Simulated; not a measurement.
# Pb3Dy, a composed functional: a self-consistent calculation at fixed positions

Program: an electronic-structure code (development build), plane waves with its own PAW datasets. The cell is a known structure type with other elements put in, then strained and with its atoms displaced. It was generated, and needn't be a real material.

## Input

Lengths are in Å, energies in eV and positions fractional. Keys for the starting density, mixing and convergence are left out.

```yaml
crystal:
  lattice:
    - [4.891581, 0.027463, 0.099514]
    - [0.027463, 4.873258, -0.086657]
    - [0.099514, -0.086657, 4.907917]
  atoms:
    - { symbol: Pb, position: [0.986393, 0.415918, 0.501666] }
    - { symbol: Pb, position: [0.53569, 0.016966, 0.458335] }
    - { symbol: Pb, position: [0.525474, 0.641429, 0.027931] }
    - { symbol: Dy, position: [0.044706, 0.041266, 0.077059] }
kpoints:
  mp_grid: { grid: [4, 4, 4], shift: [0.0, 0.5, 0.0] }
magnetization:
  spin_polarized: false
scf:
  occupations: { method: fermi_dirac }
  lower_state_search: "off"
hamiltonian:
  pseudopotentials: { kind: paw }
  xc: { exchange: { pbe: 0.34, slater: 0.66 }, correlation: lyp }
basis:
  ecutwfc: 420
```

## Result

- Free energy: -45279.5918 eV per cell, -11319.8979 eV per atom (its zero depends on the PAW datasets)
- Energy extrapolated to zero smearing: -45279.2053 eV per cell
- Valence electrons: 62
- k-points at the start of the run: 32
- Spin: not polarised

Electrons near each atom are the smooth valence density's integral over a sphere (radii in Å: Pb 1.40, Dy 1.40). The spheres may overlap, only waves up to 11 Å⁻¹ are summed, and the values aren't ionic charges.

| Atom | Electrons |
|---|---|
| Pb 1 | 12.13 |
| Pb 2 | 12.20 |
| Pb 3 | 12.13 |
| Dy 4 | 18.02 |

Long-wave Fourier components of the smooth valence density, as its integral over the cell times exp(-iG·r), in electrons:

| h k l | d, Å | Re | Im |
|---|---|---|---|
| 0 0 1 | 4.902 | 3.87 | -12.2 |
| 1 0 0 | 4.888 | 5.28 | 0.49 |
| 0 1 0 | 4.871 | 10.4 | -2.40 |
| 1 0 1 | 3.535 | 1.89 | -7.25 |
| 0 1 -1 | 3.519 | 6.42 | 16.5 |
| 1 1 0 | 3.472 | 1.04 | -16.7 |
| 1 -1 0 | 3.429 | 3.98 | 10.0 |
| 0 1 1 | 3.395 | 4.86 | 0.90 |
| 1 0 -1 | 3.393 | 4.05 | -2.01 |
| 1 -1 1 | 2.884 | 30.4 | -4.36 |
| 1 1 1 | 2.838 | 21.4 | -13.5 |
| 1 1 -1 | 2.829 | 28.1 | -5.83 |
| 1 -1 -1 | 2.741 | 27.1 | 5.27 |
| 0 0 2 | 2.451 | 22.4 | -8.13 |

This state isn't known to be the ground state.
